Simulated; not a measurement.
# Rb2MoNaF6, LDA: a self-consistent calculation at fixed positions

Program: an electronic-structure code (development build), plane waves with its own PAW datasets. The cell is strained, with displaced atoms. It was generated, and needn't be a real material.

## Input

Lengths are in Å, energies in eV and positions fractional. Keys for the starting density, mixing and convergence are left out.

```yaml
crystal:
  lattice:
    - [0.019808, 4.531965, 4.280473]
    - [4.234113, -0.006621, 4.306902]
    - [4.134153, 4.458435, 0.093339]
  atoms:
    - { symbol: Rb, position: [0.252259, 0.24682, 0.247174] }
    - { symbol: Rb, position: [0.757731, 0.749365, 0.745301] }
    - { symbol: Mo, position: [0.006655, 0.991595, 0.996819] }
    - { symbol: Na, position: [0.495421, 0.499671, 0.500401] }
    - { symbol: F, position: [0.759413, 0.234982, 0.236963] }
    - { symbol: F, position: [0.236746, 0.776779, 0.220485] }
    - { symbol: F, position: [0.225178, 0.76789, 0.766227] }
    - { symbol: F, position: [0.764388, 0.237942, 0.758835] }
    - { symbol: F, position: [0.227892, 0.231244, 0.767936] }
    - { symbol: F, position: [0.764115, 0.763512, 0.238173] }
kpoints:
  mp_grid: { grid: [4, 4, 4], shift: [0.5, 0.5, 0.0] }
magnetization:
  spin_polarized: false
scf:
  occupations: { method: fermi_dirac }
  lower_state_search: "off"
hamiltonian:
  pseudopotentials: { kind: paw }
  xc: lda
basis:
  ecutwfc: 420
```

## Result

- Free energy: -17421.8846 eV per cell, -1742.1885 eV per atom (its zero depends on the PAW datasets)
- Energy extrapolated to zero smearing: -17421.6887 eV per cell
- Valence electrons: 83
- k-points at the start of the run: 32
- Spin: not polarised

Electrons near each atom are the smooth valence density's integral over a sphere (radii in Å: Rb 1.40, Mo 1.40, Na 1.40, F 0.96). The spheres may overlap, only waves up to 11 Å⁻¹ are summed, and the values aren't ionic charges.

| Atom | Electrons |
|---|---|
| Rb 1 | 7.44 |
| Rb 2 | 7.44 |
| Mo 3 | 13.20 |
| Na 4 | 8.46 |
| F 5 | 6.70 |
| F 6 | 6.69 |
| F 7 | 6.75 |
| F 8 | 6.67 |
| F 9 | 6.72 |
| F 10 | 6.71 |

Long-wave Fourier components of the smooth valence density, as its integral over the cell times exp(-iG·r), in electrons:

| h k l | d, Å | Re | Im |
|---|---|---|---|
| 0 1 0 | 5.019 | 7.41 | 0.44 |
| 1 1 1 | 5.008 | 6.64 | 0.20 |
| 1 0 0 | 4.970 | 7.25 | -0.51 |
| 0 0 1 | 4.861 | 6.83 | 0.27 |
| 1 0 1 | 4.497 | 18.6 | -0.14 |
| 1 1 0 | 4.245 | 18.6 | -0.08 |
| 0 1 1 | 4.172 | 18.5 | 0.74 |
| 2 1 1 | 3.112 | 12.6 | 0.28 |
| 1 -1 0 | 3.088 | 12.6 | -1.95 |
| 0 1 -1 | 3.063 | 12.5 | 1.02 |
| 1 1 2 | 3.030 | 12.2 | -0.24 |
| 1 2 1 | 3.019 | 12.2 | 0.01 |
| 1 0 -1 | 2.934 | 11.8 | -2.55 |
| 2 0 1 | 2.696 | -0.09 | -0.80 |

This state isn't known to be the ground state.
